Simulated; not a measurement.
# As2Al2H9Cs2, PBE: a self-consistent calculation at fixed positions

Program: an electronic-structure code (development build), plane waves with its own PAW datasets. The cell is a known structure type with other elements put in, at an estimated volume. It was generated, and needn't be a real material.

## Input

Lengths are in Å, energies in eV and positions fractional. Keys for the starting density, mixing and convergence are left out.

```yaml
crystal:
  lattice:
    - [7.196039, 0.0, 0.0]
    - [-0.739033, 8.128511, 0.0]
    - [-1.567434, -1.631124, 4.459449]
  atoms:
    - { symbol: As, position: [0.8555, 0.2769, 0.1248] }
    - { symbol: As, position: [0.1445, 0.7231, 0.8752] }
    - { symbol: Al, position: [0.7241, 0.4694, 0.6738] }
    - { symbol: Al, position: [0.2759, 0.5306, 0.3262] }
    - { symbol: H, position: [0.79, 0.2812, 0.436] }
    - { symbol: H, position: [0.21, 0.7188, 0.564] }
    - { symbol: H, position: [0.772, 0.1098, 0.878] }
    - { symbol: H, position: [0.228, 0.8902, 0.122] }
    - { symbol: H, position: [0.762, 0.432, 0.041] }
    - { symbol: H, position: [0.238, 0.568, 0.959] }
    - { symbol: H, position: [0.913, 0.6721, 0.792] }
    - { symbol: H, position: [0.087, 0.3279, 0.208] }
    - { symbol: H, position: [0.5, 0.5, 0.5] }
    - { symbol: Cs, position: [0.7033, 0.8477, 0.2835] }
    - { symbol: Cs, position: [0.2967, 0.1523, 0.7165] }
kpoints:
  mp_grid: { grid: [3, 3, 4], shift: [0.5, 0.5, 0.5] }
magnetization:
  spin_polarized: false
scf:
  occupations: { method: fermi_dirac }
  lower_state_search: "off"
hamiltonian:
  pseudopotentials: { kind: paw }
  xc: pbe
basis:
  ecutwfc: 420
```

## Result

- Free energy: -22263.3138 eV per cell, -1484.2209 eV per atom (its zero depends on the PAW datasets)
- Energy extrapolated to zero smearing: -22263.2182 eV per cell
- Valence electrons: 63
- k-points at the start of the run: 18
- Spin: not polarised

Electrons near each atom are the smooth valence density's integral over a sphere (radii in Å: As 1.40, Al 1.40, H 0.66, Cs 1.40). The spheres may overlap, only waves up to 11 Å⁻¹ are summed, and the values aren't ionic charges.

| Atom | Electrons |
|---|---|
| As 1 | 14.60 |
| As 2 | 14.60 |
| Al 3 | 2.22 |
| Al 4 | 2.22 |
| H 5 | 0.64 |
| H 6 | 0.64 |
| H 7 | 0.74 |
| H 8 | 0.74 |
| H 9 | 0.68 |
| H 10 | 0.68 |
| H 11 | 0.70 |
| H 12 | 0.70 |
| H 13 | 0.74 |
| Cs 14 | 6.69 |
| Cs 15 | 6.69 |

Long-wave Fourier components of the smooth valence density, as its integral over the cell times exp(-iG·r), in electrons:

| h k l | d, Å | Re | Im |
|---|---|---|---|
| 0 1 0 | 7.634 | -3.39 | 0.00 |
| 1 0 0 | 6.692 | 13.5 | 0.00 |
| 1 -1 0 | 5.628 | -17.9 | 0.00 |
| 0 1 -1 | 4.600 | 7.11 | 0.00 |
| 1 1 0 | 4.593 | 10.4 | 0.00 |
| 1 0 -1 | 4.534 | -7.30 | 0.00 |
| 0 0 1 | 4.459 | 14.7 | 0.00 |
| 1 1 -1 | 4.322 | 21.3 | 0.00 |
| 0 2 0 | 3.817 | -22.9 | 0.00 |
| 1 -2 0 | 3.648 | -1.01 | 0.00 |
| 1 -1 -1 | 3.579 | -31.0 | 0.00 |
| 0 2 -1 | 3.568 | -28.1 | 0.00 |
| 1 -1 1 | 3.417 | -0.14 | 0.00 |
| 0 1 1 | 3.378 | -12.6 | 0.00 |

This state isn't known to be the ground state.
